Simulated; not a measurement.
# TlBa2O6Ca, a composed functional: a self-consistent calculation at fixed positions

Program: an electronic-structure code (development build), plane waves with its own PAW datasets. The cell is a known structure type with other elements put in, at an estimated volume. It was generated, and needn't be a real material.

## Input

Lengths are in Å, energies in eV and positions fractional. Keys for the starting density, mixing and convergence are left out.

```yaml
crystal:
  lattice:
    - [0.0, 6.155627, 0.0]
    - [6.155627, 0.0, 0.0]
    - [3.077813, 3.077813, -4.37182]
  atoms:
    - { symbol: Tl, position: [0.0, 0.0, 0.0] }
    - { symbol: Ba, position: [0.75, 0.25, 0.5] }
    - { symbol: Ba, position: [0.25, 0.75, 0.5] }
    - { symbol: O, position: [0.257, 0.212, 0.0] }
    - { symbol: O, position: [0.212, 0.743, 0.0] }
    - { symbol: O, position: [0.743, 0.788, 0.0] }
    - { symbol: O, position: [0.788, 0.257, 0.0] }
    - { symbol: O, position: [0.231, 0.231, 0.538] }
    - { symbol: O, position: [0.769, 0.769, 0.462] }
    - { symbol: Ca, position: [0.5, 0.5, 0.0] }
kpoints:
  mp_grid: { grid: [2, 2, 3], shift: [0, 0, 0] }
magnetization:
  spin_polarized: false
scf:
  occupations: { method: gaussian, width: 0.084 }
hamiltonian:
  pseudopotentials: { kind: paw }
  xc:
    exchange: pbe
    correlation: pbe
    exx: { coeff: 0.444, omega: 0.224 }
basis:
  ecutwfc: 420
```

## Result

The hybrid ran on the mesh above. Its free energy and density were then corrected to a 4×4×4 mesh, by adding the change that a PBE run showed between the two meshes.

- Free energy: -28585.3202 eV per cell, -2858.5320 eV per atom (its zero depends on the PAW datasets)
- Valence electrons: 79
- k-points at the start of the run: 8
- Spin: not polarised

Electrons near each atom are the smooth valence density's integral over a sphere (radii in Å: Tl 1.40, Ba 1.40, O 0.95, Ca 1.40). The spheres may overlap, only waves up to 11 Å⁻¹ are summed, and the values aren't ionic charges.

| Atom | Electrons |
|---|---|
| Tl 1 | 11.98 |
| Ba 2 | 7.29 |
| Ba 3 | 7.29 |
| O 4 | 5.63 |
| O 5 | 5.63 |
| O 6 | 5.63 |
| O 7 | 5.63 |
| O 8 | 5.60 |
| O 9 | 5.60 |
| Ca 10 | 8.56 |

Long-wave Fourier components of the smooth valence density, as its integral over the cell times exp(-iG·r), in electrons:

| h k l | d, Å | Re | Im |
|---|---|---|---|
| 0 1 1 | 5.033 | 5.65 | 0.00 |
| 1 0 0 | 5.033 | 5.66 | 0.00 |
| 1 0 1 | 5.033 | 5.66 | 0.00 |
| 0 1 0 | 5.033 | 5.65 | 0.00 |
| 0 0 1 | 4.372 | 16.2 | 0.00 |
| 1 -1 0 | 4.353 | 15.3 | 0.00 |
| 1 1 1 | 4.353 | 15.4 | 0.00 |
| 1 -1 -1 | 3.085 | 10.6 | 0.00 |
| 1 1 2 | 3.085 | 10.6 | 0.00 |
| 1 -1 1 | 3.085 | 10.6 | 0.00 |
| 1 1 0 | 3.085 | 10.6 | 0.00 |
| 0 2 1 | 3.078 | 11.4 | 0.00 |
| 2 0 1 | 3.078 | 11.4 | 0.00 |
| 0 1 2 | 2.634 | -0.50 | 0.00 |

This state isn't known to be the ground state.
